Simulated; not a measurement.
# CuMnF2, a composed functional: a self-consistent calculation at fixed positions

Program: an electronic-structure code (development build), plane waves with its own PAW datasets. The cell is a known structure type with other elements put in, at an estimated volume. It was generated, and needn't be a real material.

## Input

Lengths are in Å, energies in eV and positions fractional. Keys for the starting density, mixing and convergence are left out.

```yaml
crystal:
  lattice:
    - [0.0, 2.992379, 0.0]
    - [2.868907, -1.496189, 0.0]
    - [1.54258, 0.0, -5.922036]
  atoms:
    - { symbol: Cu, position: [0.5, 0.0, 0.5], spin: 1.0 }
    - { symbol: Mn, position: [0.0, 0.0, 0.0], spin: -4.5 }
    - { symbol: F, position: [0.416, 0.832, 0.857] }
    - { symbol: F, position: [0.584, 0.168, 0.143] }
kpoints:
  mp_grid: { grid: [4, 4, 2], shift: [0, 0, 0] }
magnetization:
  spin_polarized: true
scf:
  occupations: { method: fermi_dirac, width: 0.0256 }
hamiltonian:
  pseudopotentials: { kind: paw }
  xc:
    exchange: pbe
    correlation: pbe
    exx: { coeff: 0.412, omega: 0.205 }
basis:
  ecutwfc: 420
```

## Result

The hybrid ran on the mesh above. Its free energy and density were then corrected to a 7×6×3 mesh, by adding the change that a PBE run showed between the two meshes.

- Free energy: -12137.3865 eV per cell, -3034.3466 eV per atom (its zero depends on the PAW datasets)
- Valence electrons: 48
- k-points at the start of the run: 14
- Spin: collinear
- Total spin moment of the cell: about -4.8 μB

Electrons near each atom are the smooth valence density's integral over a sphere (radii in Å: Cu 1.40, Mn 1.40, F 0.96). The spheres may overlap, only waves up to 11 Å⁻¹ are summed, and the values aren't ionic charges. The spin moments are the program's own, from other spheres that don't overlap.

| Atom | Electrons | Spin moment, μB |
|---|---|---|
| Cu 1 | 18.27 | 0.00 |
| Mn 2 | 15.30 | -3.96 |
| F 3 | 6.94 | -0.10 |
| F 4 | 6.94 | -0.10 |

Long-wave Fourier components of the smooth valence density, as its integral over the cell times exp(-iG·r), in electrons:

| h k l | d, Å | Re | Im |
|---|---|---|---|
| 0 0 1 | 5.922 | 3.75 | 0.00 |
| 0 0 2 | 2.961 | 22.6 | 0.00 |
| 0 1 1 | 2.800 | -8.18 | 0.00 |
| 0 1 0 | 2.776 | 29.2 | 0.00 |
| 1 0 0 | 2.634 | -13.1 | 0.00 |
| 1 -1 0 | 2.634 | -13.1 | 0.00 |
| 1 0 1 | 2.521 | 21.3 | 0.00 |
| 1 -1 -1 | 2.521 | 21.3 | 0.00 |
| 0 1 2 | 2.341 | 12.7 | 0.00 |
| 1 0 -1 | 2.307 | 12.8 | 0.00 |
| 1 -1 1 | 2.307 | 12.8 | 0.00 |
| 0 1 -1 | 2.301 | 5.15 | 0.00 |
| 1 0 2 | 2.096 | 1.86 | 0.00 |
| 1 -1 -2 | 2.096 | 1.86 | 0.00 |

This state isn't known to be the ground state.
